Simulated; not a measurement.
# S4Sn4Sb2, a composed functional: a self-consistent calculation at fixed positions

Program: an electronic-structure code (development build), plane waves with its own PAW datasets. The cell is a known structure type with other elements put in, at an estimated volume. It was generated, and needn't be a real material.

## Input

Lengths are in Å, energies in eV and positions fractional. Keys for the starting density, mixing and convergence are left out.

```yaml
crystal:
  lattice:
    - [6.905398, 0.0, 0.0]
    - [0.0, 3.376009, 0.0]
    - [-2.64261, 0.0, 9.565895]
  atoms:
    - { symbol: S, position: [0.2783, 0.25, 0.9891] }
    - { symbol: S, position: [0.7217, 0.75, 0.0109] }
    - { symbol: Sn, position: [0.6645, 0.25, 0.4802] }
    - { symbol: Sn, position: [0.3355, 0.75, 0.5198] }
    - { symbol: Sb, position: [0.9971, 0.25, 0.3378] }
    - { symbol: Sb, position: [0.0029, 0.75, 0.6622] }
    - { symbol: S, position: [0.526, 0.25, 0.6933] }
    - { symbol: S, position: [0.474, 0.75, 0.3067] }
    - { symbol: Sn, position: [0.8943, 0.25, 0.8857] }
    - { symbol: Sn, position: [0.1057, 0.75, 0.1143] }
kpoints:
  mp_grid: { grid: [2, 4, 1], shift: [0, 0, 0] }
magnetization:
  spin_polarized: false
scf:
  occupations: { method: fermi_dirac, width: 0.0759 }
hamiltonian:
  pseudopotentials: { kind: paw }
  xc: { exchange: pbe, correlation: pbe, exx: { coeff: 0.272 } }
basis:
  ecutwfc: 420
```

## Result

The hybrid ran on the mesh above. Its free energy and density were then corrected to a 3×5×2 mesh, by adding the change that a PBE run showed between the two meshes.

- Free energy: -40695.6764 eV per cell, -4069.5676 eV per atom (its zero depends on the PAW datasets)
- Valence electrons: 110
- k-points at the start of the run: 6
- Spin: not polarised

Electrons near each atom are the smooth valence density's integral over a sphere (radii in Å: S 1.32, Sn 1.40, Sb 1.40). The spheres may overlap, only waves up to 11 Å⁻¹ are summed, and the values aren't ionic charges.

| Atom | Electrons |
|---|---|
| S 1 | 5.28 |
| S 2 | 5.28 |
| Sn 3 | 12.40 |
| Sn 4 | 12.40 |
| Sb 5 | 13.06 |
| Sb 6 | 13.06 |
| S 7 | 5.42 |
| S 8 | 5.42 |
| Sn 9 | 12.36 |
| Sn 10 | 12.36 |

Long-wave Fourier components of the smooth valence density, as its integral over the cell times exp(-iG·r), in electrons:

| h k l | d, Å | Re | Im |
|---|---|---|---|
| 0 0 1 | 9.566 | -13.8 | 0.00 |
| 1 0 0 | 6.656 | 21.2 | 0.00 |
| 1 0 -1 | 6.308 | 22.0 | 0.00 |
| 1 0 1 | 4.887 | 6.15 | 0.00 |
| 0 0 2 | 4.783 | 15.3 | 0.00 |
| 1 0 -2 | 4.492 | 1.87 | 0.00 |
| 1 0 2 | 3.471 | -25.9 | 0.00 |
| 2 0 -1 | 3.440 | 4.64 | 0.00 |
| 2 0 0 | 3.328 | 14.8 | 0.00 |
| 1 0 -3 | 3.230 | 15.0 | 0.00 |
| 0 0 3 | 3.189 | 3.84 | 0.00 |
| 0 1 1 | 3.184 | -0.99 | 0.00 |
| 0 1 -1 | 3.184 | 0.99 | 0.00 |
| 2 0 -2 | 3.154 | -10.3 | 0.00 |

This state isn't known to be the ground state.
